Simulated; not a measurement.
# Sn3Ir3Lu3, r2SCAN0: a self-consistent calculation at fixed positions

Program: an electronic-structure code (development build), plane waves with its own PAW datasets. The cell is a crystal's, with a point defect. It was generated, and needn't be a real material.

## Input

Lengths are in Å, energies in eV and positions fractional. Keys for the starting density, mixing and convergence are left out.

```yaml
crystal:
  lattice:
    - [3.716664, 6.431742, 0.034414]
    - [-3.760672, 6.45715, 0.01198]
    - [0.011212, 0.013387, 3.728041]
  atoms:
    - { symbol: Sn, position: [0.740019, 0.260446, 0.573593] }
    - { symbol: Ir, position: [0.24958, 0.011356, 0.487208] }
    - { symbol: Sn, position: [0.008245, 0.723835, 0.489602] }
    - { symbol: Sn, position: [0.003623, 0.006159, 0.965542] }
    - { symbol: Lu, position: [0.410064, 0.583225, 0.006593] }
    - { symbol: Lu, position: [0.617385, 0.976164, 0.972077] }
    - { symbol: Lu, position: [0.983084, 0.41751, 0.972357] }
    - { symbol: Ir, position: [0.305006, 0.348418, 0.5568] }
    - { symbol: Ir, position: [0.693256, 0.633292, 0.47616] }
kpoints:
  mp_grid: { grid: [2, 2, 3], shift: [0, 0, 0] }
magnetization:
  spin_polarized: false
scf:
  occupations: { method: fermi_dirac }
hamiltonian:
  pseudopotentials: { kind: paw }
  xc: r2scan0
basis:
  ecutwfc: 500
```

## Result

The hybrid ran on the mesh above. Its free energy and density were then corrected to a 3×3×5 mesh, by adding the change that an r2SCAN run showed between the two meshes.

- Free energy: -98170.2357 eV per cell, -10907.8040 eV per atom (its zero depends on the PAW datasets)
- Valence electrons: 168
- k-points at the start of the run: 8
- Spin: not polarised

Electrons near each atom are the smooth valence density's integral over a sphere (radii in Å: Sn 1.40, Ir 1.40, Lu 1.40). The spheres may overlap, only waves up to 11 Å⁻¹ are summed, and the values aren't ionic charges.

| Atom | Electrons |
|---|---|
| Sn 1 | 12.63 |
| Ir 2 | 15.95 |
| Sn 3 | 12.58 |
| Sn 4 | 12.81 |
| Lu 5 | 22.89 |
| Lu 6 | 22.82 |
| Lu 7 | 23.12 |
| Ir 8 | 16.14 |
| Ir 9 | 16.21 |

Long-wave Fourier components of the smooth valence density, as its integral over the cell times exp(-iG·r), in electrons:

| h k l | d, Å | Re | Im |
|---|---|---|---|
| 0 1 0 | 6.487 | -11.4 | 0.68 |
| 1 0 0 | 6.448 | -0.14 | 1.55 |
| 1 1 0 | 6.444 | -8.33 | -4.53 |
| 1 -1 0 | 3.739 | 0.96 | 16.0 |
| 1 2 0 | 3.736 | -4.63 | 12.3 |
| 0 0 1 | 3.728 | 12.9 | 13.1 |
| 2 1 0 | 3.714 | -5.40 | -21.6 |
| 0 2 0 | 3.243 | 33.3 | 0.88 |
| 1 0 1 | 3.240 | -5.70 | 8.61 |
| 1 1 1 | 3.237 | -2.73 | 1.53 |
| 0 1 -1 | 3.234 | -10.9 | 1.99 |
| 0 1 1 | 3.230 | 9.56 | 3.48 |
| 2 0 0 | 3.224 | 8.23 | -0.38 |
| 2 2 0 | 3.222 | 18.5 | -0.72 |

This state isn't known to be the ground state.
